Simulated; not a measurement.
# Y4Lu2Ge4C2, PBEsol: a self-consistent calculation at fixed positions

Program: an electronic-structure code (development build), plane waves with its own PAW datasets. The cell is a known structure type with other elements put in, at an estimated volume, with no exact symmetry. It was generated, and needn't be a real material.

## Input

Lengths are in Å, energies in eV and positions fractional. Keys for the starting density, mixing and convergence are left out.

```yaml
crystal:
  lattice:
    - [7.38260643, 0.00403135, -0.14647766]
    - [0.00403135, 7.46210888, -0.09438999]
    - [-0.08840623, -0.05696922, 4.47189411]
  atoms:
    - { symbol: "Y", position: [0.161704, 0.664545, 0.493457] }
    - { symbol: "Y", position: [0.310526, 0.180197, 0.497397] }
    - { symbol: "Y", position: [0.822713, 0.319409, 0.524948] }
    - { symbol: "Y", position: [0.646529, 0.833072, 0.474714] }
    - { symbol: Lu, position: [0.013577, 0.000359, 0.032931] }
    - { symbol: Lu, position: [0.520491, 0.501083, 0.019497] }
    - { symbol: Ge, position: [0.624371, 0.108364, 0.001766] }
    - { symbol: Ge, position: [0.874825, 0.598331, 0.981882] }
    - { symbol: Ge, position: [0.358425, 0.856402, 0.997975] }
    - { symbol: Ge, position: [0.139891, 0.374073, 0.989857] }
    - { symbol: C, position: [0.016664, 0.011101, 0.508062] }
    - { symbol: C, position: [0.507805, 0.514766, 0.486854] }
kpoints:
  mp_grid: { grid: [3, 3, 4], shift: [0.0, 0.5, 0.0] }
magnetization:
  spin_polarized: false
scf:
  occupations: { method: fermi_dirac }
  lower_state_search: "off"
hamiltonian:
  pseudopotentials: { kind: paw }
  xc: pbesol
total_charge: 2
basis:
  ecutwfc: 420
```

## Result

- Free energy: -61940.9603 eV per cell, -5161.7467 eV per atom (its zero depends on the PAW datasets)
- Energy extrapolated to zero smearing: -61940.8384 eV per cell
- Valence electrons: 156
- k-points at the start of the run: 19
- Spin: not polarised

Electrons near each atom are the smooth valence density's integral over a sphere (radii in Å: Y 1.40, Lu 1.40, Ge 1.40, C 1.06). The spheres may overlap, only waves up to 11 Å⁻¹ are summed, and the values aren't ionic charges.

| Atom | Electrons |
|---|---|
| Y 1 | 8.76 |
| Y 2 | 8.78 |
| Y 3 | 8.76 |
| Y 4 | 8.76 |
| Lu 5 | 23.10 |
| Lu 6 | 23.15 |
| Ge 7 | 12.87 |
| Ge 8 | 12.95 |
| Ge 9 | 12.92 |
| Ge 10 | 12.96 |
| C 11 | 3.55 |
| C 12 | 3.54 |

Long-wave Fourier components of the smooth valence density, as its integral over the cell times exp(-iG·r), in electrons:

| h k l | d, Å | Re | Im |
|---|---|---|---|
| 0 1 0 | 7.460 | -1.68 | -0.32 |
| 1 0 0 | 7.378 | 0.06 | -1.78 |
| 1 1 0 | 5.247 | 19.6 | -7.32 |
| 1 -1 0 | 5.245 | 17.2 | -1.31 |
| 0 0 1 | 4.468 | 50.7 | -5.25 |
| 1 0 -1 | 3.891 | 0.44 | -0.90 |
| 0 1 -1 | 3.877 | -3.16 | 4.50 |
| 0 1 1 | 3.791 | 0.14 | -2.76 |
| 1 0 1 | 3.757 | -0.74 | 1.31 |
| 0 2 0 | 3.730 | 32.8 | -0.90 |
| 2 0 0 | 3.689 | 25.7 | -11.6 |
| 1 1 -1 | 3.482 | 16.3 | 2.99 |
| 1 -1 -1 | 3.419 | 14.0 | 3.88 |
| 1 -1 1 | 3.384 | 15.4 | -10.9 |

This state isn't known to be the ground state.
